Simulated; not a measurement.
# S4Cs4Cu2, PBE: a self-consistent calculation at fixed positions

Program: an electronic-structure code (development build), plane waves with its own PAW datasets. The cell is a known structure type with other elements put in, at an estimated volume. It was generated, and needn't be a real material.

## Input

Lengths are in Å, energies in eV and positions fractional. Keys for the starting density, mixing and convergence are left out.

```yaml
crystal:
  lattice:
    - [0.0, 0.0, 6.32223235]
    - [7.14979658, 0.0, 0.0]
    - [3.57489829, 6.59842182, -3.16111568]
  atoms:
    - { symbol: S, position: [0.8996, 0.2877, 0.7992] }
    - { symbol: S, position: [0.1004, 0.7123, 0.2008] }
    - { symbol: S, position: [0.6004, 0.0869, 0.2008] }
    - { symbol: S, position: [0.3996, 0.9131, 0.7992] }
    - { symbol: Cs, position: [0.14885, 0.19605, 0.2977] }
    - { symbol: Cs, position: [0.85115, 0.80395, 0.7023] }
    - { symbol: Cs, position: [0.35115, 0.49375, 0.7023] }
    - { symbol: Cs, position: [0.64885, 0.50625, 0.2977] }
    - { symbol: Cu, position: [0.25, 0.0, 0.0] }
    - { symbol: Cu, position: [0.75, 0.0, 0.0] }
kpoints:
  mp_grid: { grid: [3, 3, 3], shift: [0.0, 0.0, 0.0] }
magnetization:
  spin_polarized: false
scf:
  occupations: { method: gaussian, width: 0.0159 }
hamiltonian:
  pseudopotentials: { kind: paw }
  xc: pbe
basis:
  ecutwfc: 420
```

## Result

- Free energy: -39548.3773 eV per cell, -3954.8377 eV per atom (its zero depends on the PAW datasets)
- Energy extrapolated to zero smearing: -39548.3740 eV per cell
- Valence electrons: 98
- k-points at the start of the run: 8
- Spin: not polarised

Electrons near each atom are the smooth valence density's integral over a sphere (radii in Å: S 1.32, Cs 1.40, Cu 1.40). The spheres may overlap, only waves up to 11 Å⁻¹ are summed, and the values aren't ionic charges.

| Atom | Electrons |
|---|---|
| S 1 | 5.26 |
| S 2 | 5.26 |
| S 3 | 5.26 |
| S 4 | 5.26 |
| Cs 5 | 6.71 |
| Cs 6 | 6.71 |
| Cs 7 | 6.71 |
| Cs 8 | 6.71 |
| Cu 9 | 18.37 |
| Cu 10 | 18.37 |

Long-wave Fourier components of the smooth valence density, as its integral over the cell times exp(-iG·r), in electrons:

| h k l | d, Å | Re | Im |
|---|---|---|---|
| 0 0 1 | 6.598 | 33.8 | 0.00 |
| 0 1 0 | 6.287 | 32.8 | 0.00 |
| 0 1 1 | 6.287 | 32.8 | 0.00 |
| 1 1 1 | 3.848 | -0.87 | 0.00 |
| 1 -1 0 | 3.848 | 0.87 | 0.00 |
| 1 1 -1 | 3.848 | 0.87 | 0.00 |
| 1 -1 -2 | 3.848 | -0.87 | 0.00 |
| 0 1 2 | 3.747 | 38.8 | 0.00 |
| 0 1 -1 | 3.747 | 38.8 | 0.00 |
| 0 2 1 | 3.575 | 15.3 | 0.00 |
| 0 0 2 | 3.299 | 8.17 | 0.00 |
| 2 0 -1 | 3.161 | -4.69 | 0.00 |
| 0 2 0 | 3.143 | 28.4 | 0.00 |
| 0 2 2 | 3.143 | 28.4 | 0.00 |

This state isn't known to be the ground state.
